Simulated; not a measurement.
# K2CuClO2, r2SCAN with spin-orbit coupling: a self-consistent calculation at fixed positions

Program: an electronic-structure code (development build), plane waves with its own PAW datasets. The cell is a known structure type with other elements put in, then strained and with its atoms displaced. It was generated, and needn't be a real material.

## Input

Lengths are in Å, energies in eV and positions fractional. Keys for the starting density, mixing and convergence are left out.

```yaml
crystal:
  lattice:
    - [2.116174, 3.628046, -0.010359]
    - [-2.095678, 3.616213, -0.003799]
    - [-0.021484, -2.43301, 9.248717]
  atoms:
    - { symbol: K, position: [0.236467, 0.255312, 0.754698] }
    - { symbol: K, position: [0.761006, 0.748884, 0.243698] }
    - { symbol: Cu, position: [0.505218, 0.463482, 0.494353], spin: 1, spin_axis: [0.50384, 0.8638, -0.00247] }
    - { symbol: Cl, position: [0.992182, 0.9892, 0.007797] }
    - { symbol: O, position: [0.435158, 0.440144, 0.310435] }
    - { symbol: O, position: [0.553596, 0.563414, 0.687403] }
kpoints:
  mp_grid: { grid: [5, 5, 2], shift: [0.5, 0.0, 0.0] }
magnetization:
  noncollinear: true
  spin_orbit: true
scf:
  occupations: { method: fermi_dirac }
hamiltonian:
  pseudopotentials: { kind: paw_fr }
  xc: r2scan
basis:
  ecutwfc: 500
```

## Result

- Free energy: -11934.5933 eV per cell, -1989.0989 eV per atom (its zero depends on the PAW datasets)
- Energy extrapolated to zero smearing: -11934.5446 eV per cell
- Valence electrons: 56
- k-points at the start of the run: 50
- Spin: spinor wavefunctions
- Total spin moment of the cell: about (1.0, 1.7, 0.0) μB

Electrons near each atom are the smooth valence density's integral over a sphere (radii in Å: K 1.40, Cu 1.40, Cl 1.28, O 0.95). The spheres may overlap, only waves up to 11 Å⁻¹ are summed, and the values aren't ionic charges. The spin moments are the program's own, under a smooth weight round each atom that overlaps its neighbours', so an atom can show some of a neighbour's spin and they needn't add up to the total.

| Atom | Electrons | Spin moment (x, y, z), μB |
|---|---|---|
| K 1 | 7.87 | 0.01, 0.02, 0.00 |
| K 2 | 7.89 | 0.01, 0.02, 0.00 |
| Cu 3 | 19.40 | 0.30, 0.52, 0.00 |
| Cl 4 | 6.14 | 0.06, 0.11, 0.00 |
| O 5 | 5.58 | 0.33, 0.57, 0.00 |
| O 6 | 5.53 | 0.33, 0.56, 0.00 |

Long-wave Fourier components of the smooth valence density, as its integral over the cell times exp(-iG·r), in electrons:

| h k l | d, Å | Re | Im |
|---|---|---|---|
| 0 0 1 | 9.244 | -15.4 | -1.00 |
| 0 0 2 | 4.622 | 0.69 | 0.40 |
| 1 0 0 | 3.617 | -19.4 | 0.41 |
| 0 1 0 | 3.602 | -20.1 | -3.11 |
| 1 1 -1 | 3.593 | -21.0 | -1.90 |
| 1 0 -1 | 3.534 | 15.0 | -0.46 |
| 0 1 -1 | 3.513 | 14.7 | 3.55 |
| 1 1 0 | 3.501 | 14.9 | 3.73 |
| 1 0 1 | 3.224 | 29.7 | 0.18 |
| 0 1 1 | 3.218 | 29.0 | 3.88 |
| 1 1 -2 | 3.216 | 28.8 | 2.54 |
| 0 0 3 | 3.081 | -3.57 | -1.93 |
| 1 0 -2 | 3.056 | -8.62 | 2.13 |
| 0 1 -2 | 3.038 | -7.66 | -1.79 |

This state isn't known to be the ground state.
